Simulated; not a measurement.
# Se4INb2, revPBE: a self-consistent calculation at fixed positions

Program: an electronic-structure code (development build), plane waves with its own PAW datasets. The cell is a known structure type with other elements put in, at an estimated volume. It was generated, and needn't be a real material.

## Input

Lengths are in Å, energies in eV and positions fractional. Keys for the starting density, mixing and convergence are left out.

```yaml
crystal:
  lattice:
    - [0.0, 3.677428, 0.0]
    - [4.198491, -1.838714, 5.804801]
    - [3.212357, 0.0, -5.804801]
  atoms:
    - { symbol: Se, position: [0.6353, 0.2706, 0.9746] }
    - { symbol: Se, position: [0.3647, 0.7294, 0.0254] }
    - { symbol: I, position: [0.0, 0.0, 0.0] }
    - { symbol: Se, position: [0.899, 0.798, 0.554] }
    - { symbol: Se, position: [0.101, 0.202, 0.446] }
    - { symbol: Nb, position: [0.2575, 0.515, 0.32], spin: 1, spin_axis: [0.34733, -0.45232, 0.82145] }
    - { symbol: Nb, position: [0.7425, 0.485, 0.68], spin: 1, spin_axis: [0.74783, -0.22003, -0.62637] }
kpoints:
  mp_grid: { grid: [5, 3, 3], shift: [0.5, 0.0, 0.5] }
magnetization:
  noncollinear: true
  spin_orbit: false
scf:
  occupations: { method: gaussian, width: 0.1636 }
hamiltonian:
  pseudopotentials: { kind: paw }
  xc: revpbe
basis:
  ecutwfc: 420
```

## Result

- Free energy: -38527.1576 eV per cell, -5503.8797 eV per atom (its zero depends on the PAW datasets)
- Energy extrapolated to zero smearing: -38527.1305 eV per cell
- Valence electrons: 107
- k-points at the start of the run: 23
- Spin: spinor wavefunctions, with every site's spin moment under 0.01 μB

Electrons near each atom are the smooth valence density's integral over a sphere (radii in Å: Se 1.40, I 1.40, Nb 1.40). The spheres may overlap, only waves up to 11 Å⁻¹ are summed, and the values aren't ionic charges.

| Atom | Electrons |
|---|---|
| Se 1 | 15.05 |
| Se 2 | 15.05 |
| I 3 | 15.15 |
| Se 4 | 15.13 |
| Se 5 | 15.13 |
| Nb 6 | 11.17 |
| Nb 7 | 11.17 |

Long-wave Fourier components of the smooth valence density, as its integral over the cell times exp(-iG·r), in electrons:

| h k l | d, Å | Re | Im |
|---|---|---|---|
| 0 1 0 | 6.484 | -2.35 | 0.00 |
| 0 0 1 | 6.005 | 6.48 | 0.00 |
| 0 1 -1 | 5.805 | 14.6 | 0.00 |
| 0 1 1 | 3.692 | 6.23 | 0.00 |
| 0 2 -1 | 3.554 | 8.62 | 0.00 |
| 1 0 0 | 3.538 | 14.1 | 0.00 |
| 1 -1 0 | 3.538 | 14.1 | 0.00 |
| 0 1 -2 | 3.314 | 2.74 | 0.00 |
| 0 2 0 | 3.242 | -15.7 | 0.00 |
| 1 0 -1 | 3.216 | -0.89 | 0.00 |
| 1 -1 1 | 3.216 | -0.89 | 0.00 |
| 0 0 2 | 3.002 | 39.2 | 0.00 |
| 1 0 1 | 2.904 | -38.4 | 0.00 |
| 1 -1 -1 | 2.904 | -38.4 | 0.00 |

This state isn't known to be the ground state.
